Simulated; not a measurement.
# Nd2Hg2, r2SCAN +U with spin-orbit coupling: a self-consistent calculation at fixed positions

Program: an electronic-structure code (development build), plane waves with its own PAW datasets. The cell is a known structure type with other elements put in, at an estimated volume. It was generated, and needn't be a real material.

## Input

Lengths are in Å, energies in eV and positions fractional. Keys for the starting density, mixing and convergence are left out.

```yaml
crystal:
  lattice:
    - [3.934728, 3.934728, 0.0]
    - [3.934728, -3.934728, 0.0]
    - [0.0, 0.0, 3.934728]
  atoms:
    - { symbol: Nd, position: [0.0, 0.5, 0.5], spin: 3, spin_axis: [0.03905, 0.99233, -0.11727] }
    - { symbol: Nd, position: [0.5, 0.0, 0.5], spin: 3, spin_axis: [0.03905, 0.99233, -0.11727] }
    - { symbol: Hg, position: [0.0, 0.0, 0.0] }
    - { symbol: Hg, position: [0.5, 0.5, 0.0] }
kpoints:
  mp_grid: { grid: [3, 3, 5], shift: [0.5, 0.5, 0.5] }
magnetization:
  noncollinear: true
  spin_orbit: true
scf:
  occupations: { method: gaussian, width: 0.1217 }
hamiltonian:
  pseudopotentials: { kind: paw_fr }
  xc: r2scan
  hubbard:
    projectors: all-electron-ortho-atomic
    sites: [{ species: Nd, l: f, u_eff: 5.2 }]
basis:
  ecutwfc: 500
```

## Result

- Free energy: -42266.0558 eV per cell, -10566.5139 eV per atom (its zero depends on the PAW datasets)
- Energy extrapolated to zero smearing: -42266.0454 eV per cell
- Valence electrons: 68
- k-points at the start of the run: 23
- Spin: spinor wavefunctions
- Total spin moment of the cell: about (0.3, 7.6, -0.9) μB

Electrons near each atom are the smooth valence density's integral over a sphere (radii in Å: Nd 1.40, Hg 1.40). The spheres may overlap, only waves up to 11 Å⁻¹ are summed, and the values aren't ionic charges. The spin moments are the program's own, under a smooth weight round each atom that overlaps its neighbours', so an atom can show some of a neighbour's spin and they needn't add up to the total.

| Atom | Electrons | Spin moment (x, y, z), μB |
|---|---|---|
| Nd 1 | 11.35 | 0.12, 3.00, -0.35 |
| Nd 2 | 11.35 | 0.12, 3.00, -0.35 |
| Hg 3 | 18.62 | 0.00, 0.03, 0.00 |
| Hg 4 | 18.62 | 0.00, 0.03, 0.00 |

Eigenvalues of the Hubbard occupation matrices (spin and orbital together):

- Nd 1 4f: 0.00 0.00 0.00 0.00 0.00 0.00 0.00 0.00 0.01 0.01 0.01 1.00 1.00 1.00
- Nd 2 4f: 0.00 0.00 0.00 0.00 0.00 0.00 0.00 0.00 0.01 0.01 0.01 1.00 1.00 1.00

Long-wave Fourier components of the smooth valence density, as its integral over the cell times exp(-iG·r), in electrons:

| h k l | d, Å | Re | Im |
|---|---|---|---|
| 1 1 0 | 3.935 | 13.1 | 0.00 |
| 0 0 1 | 3.935 | 13.1 | 0.00 |
| 1 -1 0 | 3.935 | 13.1 | 0.00 |
| 0 2 0 | 2.782 | 34.9 | 0.00 |
| 1 1 1 | 2.782 | 35.0 | 0.00 |
| 1 1 -1 | 2.782 | 35.0 | 0.00 |
| 1 -1 1 | 2.782 | 35.0 | 0.00 |
| 1 -1 -1 | 2.782 | 35.0 | 0.00 |
| 2 0 0 | 2.782 | 34.9 | 0.00 |
| 2 0 1 | 2.272 | 10.0 | 0.00 |
| 2 0 -1 | 2.272 | 10.0 | 0.00 |
| 0 2 1 | 2.272 | 10.0 | 0.00 |
| 0 2 -1 | 2.272 | 10.0 | 0.00 |
| 2 2 0 | 1.967 | 21.2 | 0.00 |

This state isn't known to be the ground state. An open f shell has many self-consistent states, and a run often ends in a higher one.
